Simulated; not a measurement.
# Ca2C2O6, PBE: a self-consistent calculation at fixed positions

Program: an electronic-structure code (development build), plane waves with its own PAW datasets. The cell matches entry 9014611 of the Crystallography Open Database, at 0.992 times its volume per atom.

## Input

Lengths are in Å, energies in eV and positions fractional. Keys for the starting density, mixing and convergence are left out.

```yaml
crystal:
  lattice:
    - [2.482297, 4.299464, 0.0]
    - [-2.482297, 4.299464, 0.0]
    - [0.0, -2.866309, 5.755209]
  atoms:
    - { symbol: Ca, position: [0.0, 0.0, 0.0] }
    - { symbol: Ca, position: [0.5, 0.5, 0.5] }
    - { symbol: C, position: [0.25, 0.25, 0.75] }
    - { symbol: C, position: [0.75, 0.75, 0.25] }
    - { symbol: O, position: [0.5023, 0.9977, 0.75] }
    - { symbol: O, position: [0.25, 0.5023, 0.75] }
    - { symbol: O, position: [0.9977, 0.25, 0.75] }
    - { symbol: O, position: [0.4977, 0.0023, 0.25] }
    - { symbol: O, position: [0.75, 0.4977, 0.25] }
    - { symbol: O, position: [0.0023, 0.75, 0.25] }
kpoints:
  mp_grid: { grid: [4, 4, 3], shift: [0.5, 0.5, 0.0] }
magnetization:
  spin_polarized: false
scf:
  occupations: { method: fermi_dirac }
  lower_state_search: "off"
hamiltonian:
  pseudopotentials: { kind: paw }
  xc: pbe
basis:
  ecutwfc: 420
```

## Result

- Free energy: -7547.7752 eV per cell, -754.7775 eV per atom (its zero depends on the PAW datasets)
- Energy extrapolated to zero smearing: -7547.7752 eV per cell
- Valence electrons: 64
- k-points at the start of the run: 16
- Spin: not polarised

Electrons near each atom are the smooth valence density's integral over a sphere (radii in Å: Ca 1.40, C 1.06, O 0.95). The spheres may overlap, only waves up to 11 Å⁻¹ are summed, and the values aren't ionic charges.

| Atom | Electrons |
|---|---|
| Ca 1 | 8.52 |
| Ca 2 | 8.52 |
| C 3 | 6.40 |
| C 4 | 6.40 |
| O 5 | 6.04 |
| O 6 | 6.04 |
| O 7 | 6.04 |
| O 8 | 6.04 |
| O 9 | 6.04 |
| O 10 | 6.04 |

Long-wave Fourier components of the smooth valence density, as its integral over the cell times exp(-iG·r), in electrons:

| h k l | d, Å | Re | Im |
|---|---|---|---|
| 1 0 -1 | 3.849 | -1.46 | 0.00 |
| 0 1 -1 | 3.849 | -1.46 | 0.00 |
| 1 1 0 | 3.849 | -1.46 | 0.00 |
| 1 0 1 | 3.046 | 24.3 | 0.00 |
| 1 1 -2 | 3.046 | 24.3 | 0.00 |
| 0 1 1 | 3.046 | 24.3 | 0.00 |
| 0 0 2 | 2.878 | -19.5 | 0.00 |
| 1 -1 0 | 2.482 | 4.48 | 0.00 |
| 2 1 -1 | 2.482 | 4.48 | 0.00 |
| 1 2 -1 | 2.482 | 4.48 | 0.00 |
| 2 1 0 | 2.279 | 14.6 | 0.00 |
| 1 2 0 | 2.279 | -14.6 | 0.00 |
| 1 -1 1 | 2.279 | -14.6 | 0.00 |
| 1 -1 -1 | 2.279 | 14.6 | 0.00 |

This state isn't known to be the ground state.
